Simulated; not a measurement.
# Be3Ge2S8K2, r2SCAN: a self-consistent calculation at fixed positions

Program: an electronic-structure code (development build), plane waves with its own PAW datasets. The cell is a known structure type with other elements put in, then strained and with its atoms displaced. It was generated, and needn't be a real material.

## Input

Lengths are in Å, energies in eV and positions fractional. Keys for the starting density, mixing and convergence are left out.

```yaml
crystal:
  lattice:
    - [4.431313, 3.970642, -0.214726]
    - [4.432396, -3.971884, -0.212119]
    - [1.150229, 0.002902, -8.970246]
  atoms:
    - { symbol: Be, position: [0.632781, 0.349084, 0.502232] }
    - { symbol: Be, position: [0.157783, 0.843353, 0.501612] }
    - { symbol: Be, position: [0.488673, 0.507527, 0.007019] }
    - { symbol: Ge, position: [0.090533, 0.432229, 0.261434] }
    - { symbol: Ge, position: [0.547837, 0.889187, 0.725948] }
    - { symbol: S, position: [0.232629, 0.262355, 0.46163] }
    - { symbol: S, position: [0.732413, 0.783794, 0.550122] }
    - { symbol: S, position: [0.245824, 0.299956, 0.070059] }
    - { symbol: S, position: [0.718945, 0.747714, 0.933114] }
    - { symbol: S, position: [0.767225, 0.396379, 0.272645] }
    - { symbol: S, position: [0.613509, 0.241654, 0.740204] }
    - { symbol: S, position: [0.166375, 0.768247, 0.259073] }
    - { symbol: S, position: [0.232115, 0.842219, 0.742966] }
    - { symbol: K, position: [0.636714, 0.92969, 0.222224] }
    - { symbol: K, position: [0.063604, 0.36458, 0.768451] }
kpoints:
  mp_grid: { grid: [3, 3, 2], shift: [0.0, 0.0, 0.0] }
magnetization:
  spin_polarized: false
scf:
  occupations: { method: fermi_dirac }
  lower_state_search: "off"
hamiltonian:
  pseudopotentials: { kind: paw }
  xc: r2scan
basis:
  ecutwfc: 500
```

## Result

- Free energy: -19225.7769 eV per cell, -1281.7185 eV per atom (its zero depends on the PAW datasets)
- Energy extrapolated to zero smearing: -19225.7769 eV per cell
- Valence electrons: 100
- k-points at the start of the run: 10
- Spin: not polarised

Electrons near each atom are the smooth valence density's integral over a sphere (radii in Å: Be 1.31, Ge 1.40, S 1.32, K 1.40). The spheres may overlap, only waves up to 11 Å⁻¹ are summed, and the values aren't ionic charges.

| Atom | Electrons |
|---|---|
| Be 1 | 1.60 |
| Be 2 | 1.38 |
| Be 3 | 1.84 |
| Ge 4 | 14.17 |
| Ge 5 | 14.22 |
| S 6 | 5.42 |
| S 7 | 5.66 |
| S 8 | 5.63 |
| S 9 | 5.43 |
| S 10 | 5.73 |
| S 11 | 5.47 |
| S 12 | 5.50 |
| S 13 | 5.72 |
| K 14 | 7.89 |
| K 15 | 7.89 |

Long-wave Fourier components of the smooth valence density, as its integral over the cell times exp(-iG·r), in electrons:

| h k l | d, Å | Re | Im |
|---|---|---|---|
| 0 0 1 | 8.905 | -4.45 | 0.30 |
| 0 1 0 | 5.878 | -2.58 | 1.79 |
| 1 0 0 | 5.876 | -1.85 | -1.60 |
| 1 0 1 | 5.194 | -6.94 | -16.5 |
| 0 1 1 | 5.193 | -10.6 | 15.7 |
| 0 1 -1 | 4.661 | 5.05 | -15.3 |
| 1 0 -1 | 4.658 | 5.24 | 16.2 |
| 0 0 2 | 4.452 | -36.0 | -2.49 |
| 1 1 0 | 4.369 | -34.9 | -2.73 |
| 1 1 1 | 4.225 | 8.35 | 1.79 |
| 1 -1 0 | 3.971 | -11.7 | 22.6 |
| 1 0 2 | 3.769 | -0.43 | 8.80 |
| 0 1 2 | 3.768 | 2.62 | -8.46 |
| 1 1 -1 | 3.676 | -8.56 | -0.08 |

This state isn't known to be the ground state.
